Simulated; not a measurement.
# ZnSn, PBE: a self-consistent calculation at fixed positions

Program: an electronic-structure code (development build), plane waves with its own PAW datasets. The cell is a known structure type with other elements put in, at an estimated volume. It was generated, and needn't be a real material.

## Input

Lengths are in Å, energies in eV and positions fractional. Keys for the starting density, mixing and convergence are left out.

```yaml
crystal:
  lattice:
    - [3.557317, 0.0, 0.0]
    - [0.0, 3.557317, 0.0]
    - [0.0, 0.0, 3.557317]
  atoms:
    - { symbol: Zn, position: [0.0, 0.0, 0.0] }
    - { symbol: Sn, position: [0.5, 0.5, 0.5] }
kpoints:
  mp_grid: { grid: [5, 5, 5], shift: [0.5, 0.5, 0.5] }
magnetization:
  spin_polarized: false
scf:
  occupations: { method: fermi_dirac }
  lower_state_search: "off"
hamiltonian:
  pseudopotentials: { kind: paw }
  xc: pbe
basis:
  ecutwfc: 420
```

## Result

- Free energy: -9342.9502 eV per cell, -4671.4751 eV per atom (its zero depends on the PAW datasets)
- Energy extrapolated to zero smearing: -9342.9301 eV per cell
- Valence electrons: 26
- k-points at the start of the run: 10
- Spin: not polarised

Electrons near each atom are the smooth valence density's integral over a sphere (radii in Å: Zn 1.40, Sn 1.40). The spheres may overlap, only waves up to 11 Å⁻¹ are summed, and the values aren't ionic charges.

| Atom | Electrons |
|---|---|
| Zn 1 | 11.07 |
| Sn 2 | 12.18 |

Long-wave Fourier components of the smooth valence density, as its integral over the cell times exp(-iG·r), in electrons:

| h k l | d, Å | Re | Im |
|---|---|---|---|
| 0 0 1 | 3.557 | -0.09 | 0.00 |
| 0 1 0 | 3.557 | -0.09 | 0.00 |
| 1 0 0 | 3.557 | -0.09 | 0.00 |
| 0 1 1 | 2.515 | 14.4 | 0.00 |
| 0 1 -1 | 2.515 | 14.4 | 0.00 |
| 1 0 1 | 2.515 | 14.4 | 0.00 |
| 1 0 -1 | 2.515 | 14.4 | 0.00 |
| 1 1 0 | 2.515 | 14.4 | 0.00 |
| 1 -1 0 | 2.515 | 14.4 | 0.00 |
| 1 1 1 | 2.054 | 1.09 | 0.00 |
| 1 1 -1 | 2.054 | 1.09 | 0.00 |
| 1 -1 1 | 2.054 | 1.09 | 0.00 |
| 1 -1 -1 | 2.054 | 1.09 | 0.00 |
| 0 0 2 | 1.779 | 10.2 | 0.00 |

This state isn't known to be the ground state.
